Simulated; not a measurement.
# Cl2N2Hf2F, PBE: a self-consistent calculation at fixed positions

Program: an electronic-structure code (development build), plane waves with its own PAW datasets. The cell is a crystal's, with a point defect. It was generated, and needn't be a real material.

## Input

Lengths are in Å, energies in eV and positions fractional. Keys for the starting density, mixing and convergence are left out.

```yaml
crystal:
  lattice:
    - [4.073544, 0.033216, 0.035508]
    - [0.028733, 3.390464, -0.04438]
    - [0.074562, -0.107733, 8.581578]
  atoms:
    - { symbol: Cl, position: [0.204668, 0.269676, 0.346207] }
    - { symbol: Cl, position: [0.771233, 0.757127, 0.654696] }
    - { symbol: "N", position: [0.218606, 0.211152, 0.962231] }
    - { symbol: "N", position: [0.772244, 0.830255, 0.040033] }
    - { symbol: Hf, position: [0.266174, 0.72364, 0.109735] }
    - { symbol: Hf, position: [0.750463, 0.258043, 0.906622] }
    - { symbol: F, position: [0.242371, 0.363457, 0.618601] }
kpoints:
  mp_grid: { grid: [5, 5, 2], shift: [0.0, 0.0, 0.5] }
magnetization:
  spin_polarized: false
scf:
  occupations: { method: gaussian, width: 0.0175 }
  lower_state_search: "off"
hamiltonian:
  pseudopotentials: { kind: paw }
  xc: pbe
basis:
  ecutwfc: 420
```

## Result

- Free energy: -35183.6423 eV per cell, -5026.2346 eV per atom (its zero depends on the PAW datasets)
- Energy extrapolated to zero smearing: -35183.6419 eV per cell
- Valence electrons: 83
- k-points at the start of the run: 25
- Spin: not polarised

Electrons near each atom are the smooth valence density's integral over a sphere (radii in Å: Cl 1.28, N 1.02, Hf 1.40, F 0.96). The spheres may overlap, only waves up to 11 Å⁻¹ are summed, and the values aren't ionic charges.

| Atom | Electrons |
|---|---|
| Cl 1 | 6.22 |
| Cl 2 | 6.07 |
| N 3 | 5.13 |
| N 4 | 5.21 |
| Hf 5 | 24.26 |
| Hf 6 | 24.63 |
| F 7 | 6.52 |

Long-wave Fourier components of the smooth valence density, as its integral over the cell times exp(-iG·r), in electrons:

| h k l | d, Å | Re | Im |
|---|---|---|---|
| 0 0 1 | 8.578 | 36.1 | 2.58 |
| 0 0 2 | 4.289 | 16.5 | -7.50 |
| 1 0 0 | 4.073 | 1.68 | -5.93 |
| 1 0 1 | 3.705 | -25.7 | 6.58 |
| 1 0 -1 | 3.654 | 22.7 | 4.66 |
| 0 1 0 | 3.389 | -5.30 | -5.08 |
| 0 1 -1 | 3.180 | -17.1 | 2.32 |
| 0 1 1 | 3.125 | 21.7 | 0.69 |
| 1 0 2 | 2.980 | -28.7 | 5.05 |
| 1 0 -2 | 2.928 | 28.7 | 0.92 |
| 0 0 3 | 2.860 | 3.63 | 5.73 |
| 0 1 -2 | 2.693 | -33.7 | -8.03 |
| 1 1 0 | 2.627 | 16.8 | 3.86 |
| 0 1 2 | 2.626 | 34.9 | 0.54 |

This state isn't known to be the ground state.
